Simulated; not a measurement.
# Ce2In6, PBE +U: a self-consistent calculation at fixed positions

Program: an electronic-structure code (development build), plane waves with its own PAW datasets. The cell matches entry 2100455 of the Crystallography Open Database, at 0.963 times its volume per atom.

## Input

Lengths are in Å, energies in eV and positions fractional. Keys for the starting density, mixing and convergence are left out.

```yaml
crystal:
  lattice:
    - [4.63160684, 4.63160684, 0.0]
    - [4.63160684, -4.63160684, 0.0]
    - [0.0, 0.0, 4.63160684]
  atoms:
    - { symbol: Ce, position: [0.0, 0.0, 0.0], spin: 1.0 }
    - { symbol: Ce, position: [0.5, 0.5, 0.0], spin: -1.0 }
    - { symbol: In, position: [0.25, 0.75, 0.5] }
    - { symbol: In, position: [0.75, 0.25, 0.5] }
    - { symbol: In, position: [0.25, 0.25, 0.5] }
    - { symbol: In, position: [0.75, 0.75, 0.5] }
    - { symbol: In, position: [0.0, 0.5, 0.0] }
    - { symbol: In, position: [0.5, 0.0, 0.0] }
kpoints:
  mp_grid: { grid: [3, 3, 4], shift: [0.0, 0.0, 0.5] }
magnetization:
  spin_polarized: true
scf:
  occupations: { method: fermi_dirac }
hamiltonian:
  pseudopotentials: { kind: paw }
  xc: pbe
  hubbard:
    projectors: all-electron-ortho-atomic
    sites: [{ species: Ce, l: f, u_eff: 3.85 }]
basis:
  ecutwfc: 420
```

## Result

- Free energy: -46740.4709 eV per cell, -5842.5589 eV per atom (its zero depends on the PAW datasets)
- Energy extrapolated to zero smearing: -46740.3934 eV per cell
- Valence electrons: 102
- k-points at the start of the run: 18 (the crystal's symmetry wasn't imposed)
- Spin: collinear
- Total spin moment of the cell: about 0.0 μB

Electrons near each atom are the smooth valence density's integral over a sphere (radii in Å: Ce 1.40, In 1.40). The spheres may overlap, only waves up to 11 Å⁻¹ are summed, and the values aren't ionic charges. The spin moments are the program's own, from other spheres that don't overlap.

| Atom | Electrons | Spin moment, μB |
|---|---|---|
| Ce 1 | 9.42 | 1.00 |
| Ce 2 | 9.42 | -1.00 |
| In 3 | 11.50 | 0.00 |
| In 4 | 11.50 | 0.00 |
| In 5 | 11.49 | 0.00 |
| In 6 | 11.49 | 0.00 |
| In 7 | 11.50 | 0.00 |
| In 8 | 11.50 | 0.00 |

Long-wave Fourier components of the smooth valence density, as its integral over the cell times exp(-iG·r), in electrons:

| h k l | d, Å | Re | Im |
|---|---|---|---|
| 0 0 1 | 4.632 | -4.56 | 0.00 |
| 1 1 0 | 4.632 | -4.57 | 0.00 |
| 1 -1 0 | 4.632 | -4.56 | 0.00 |
| 0 2 0 | 3.275 | -5.87 | 0.00 |
| 1 1 1 | 3.275 | -5.89 | 0.00 |
| 1 1 -1 | 3.275 | -5.89 | 0.00 |
| 1 -1 1 | 3.275 | -5.89 | 0.00 |
| 1 -1 -1 | 3.275 | -5.89 | 0.00 |
| 2 0 0 | 3.275 | -5.87 | 0.00 |
| 0 2 1 | 2.674 | 47.7 | 0.00 |
| 0 2 -1 | 2.674 | 47.7 | 0.00 |
| 2 0 1 | 2.674 | 47.7 | 0.00 |
| 2 0 -1 | 2.674 | 47.7 | 0.00 |
| 0 0 2 | 2.316 | 39.6 | 0.00 |

This state isn't known to be the ground state. An open f shell has many self-consistent states, and a run often ends in a higher one.
